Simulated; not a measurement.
# BiSe2, Hartree-Fock: a self-consistent calculation at fixed positions

Program: an electronic-structure code (development build), plane waves with its own PAW datasets. The cell is a known structure type with other elements put in, at an estimated volume. It was generated, and needn't be a real material.

## Input

Lengths are in Å, energies in eV and positions fractional. Keys for the starting density, mixing and convergence are left out.

```yaml
crystal:
  lattice:
    - [4.054434, 0.0, 0.0]
    - [-2.027217, 3.511247, 0.0]
    - [0.0, 0.0, 6.210271]
  atoms:
    - { symbol: Bi, position: [0.0, 0.0, 0.0] }
    - { symbol: Se, position: [0.33333, 0.66667, 0.265] }
    - { symbol: Se, position: [0.66667, 0.33333, 0.735] }
kpoints:
  mp_grid: { grid: [3, 3, 2], shift: [0, 0, 0] }
magnetization:
  spin_polarized: false
scf:
  occupations: { method: fermi_dirac }
hamiltonian:
  pseudopotentials: { kind: paw }
  xc: hf
basis:
  ecutwfc: 420
```

## Result

The hybrid ran on the mesh above. Its free energy and density were then corrected to a 5×5×3 mesh, by adding the change that a PBE run showed between the two meshes.

- Free energy: -23118.2709 eV per cell, -7706.0903 eV per atom (its zero depends on the PAW datasets)
- Valence electrons: 47
- k-points at the start of the run: 6
- Spin: not polarised

Electrons near each atom are the smooth valence density's integral over a sphere (radii in Å: Bi 1.40, Se 1.40). The spheres may overlap, only waves up to 11 Å⁻¹ are summed, and the values aren't ionic charges.

| Atom | Electrons |
|---|---|
| Bi 1 | 12.51 |
| Se 2 | 14.91 |
| Se 3 | 14.91 |

Long-wave Fourier components of the smooth valence density, as its integral over the cell times exp(-iG·r), in electrons:

| h k l | d, Å | Re | Im |
|---|---|---|---|
| 0 0 1 | 6.210 | 9.62 | 0.00 |
| 0 1 0 | 3.511 | -2.91 | 0.00 |
| 1 0 0 | 3.511 | -2.91 | 0.00 |
| 1 -1 0 | 3.511 | -2.91 | 0.00 |
| 0 0 2 | 3.105 | -13.7 | 0.00 |
| 0 1 1 | 3.057 | 27.9 | 0.00 |
| 0 1 -1 | 3.057 | -10.0 | 0.00 |
| 1 0 1 | 3.057 | -10.0 | 0.00 |
| 1 0 -1 | 3.057 | 27.9 | 0.00 |
| 1 -1 1 | 3.057 | 27.9 | 0.00 |
| 1 -1 -1 | 3.057 | -10.0 | 0.00 |
| 0 1 2 | 2.326 | 11.7 | 0.00 |
| 0 1 -2 | 2.326 | 17.2 | 0.00 |
| 1 0 2 | 2.326 | 17.2 | 0.00 |

This state isn't known to be the ground state.
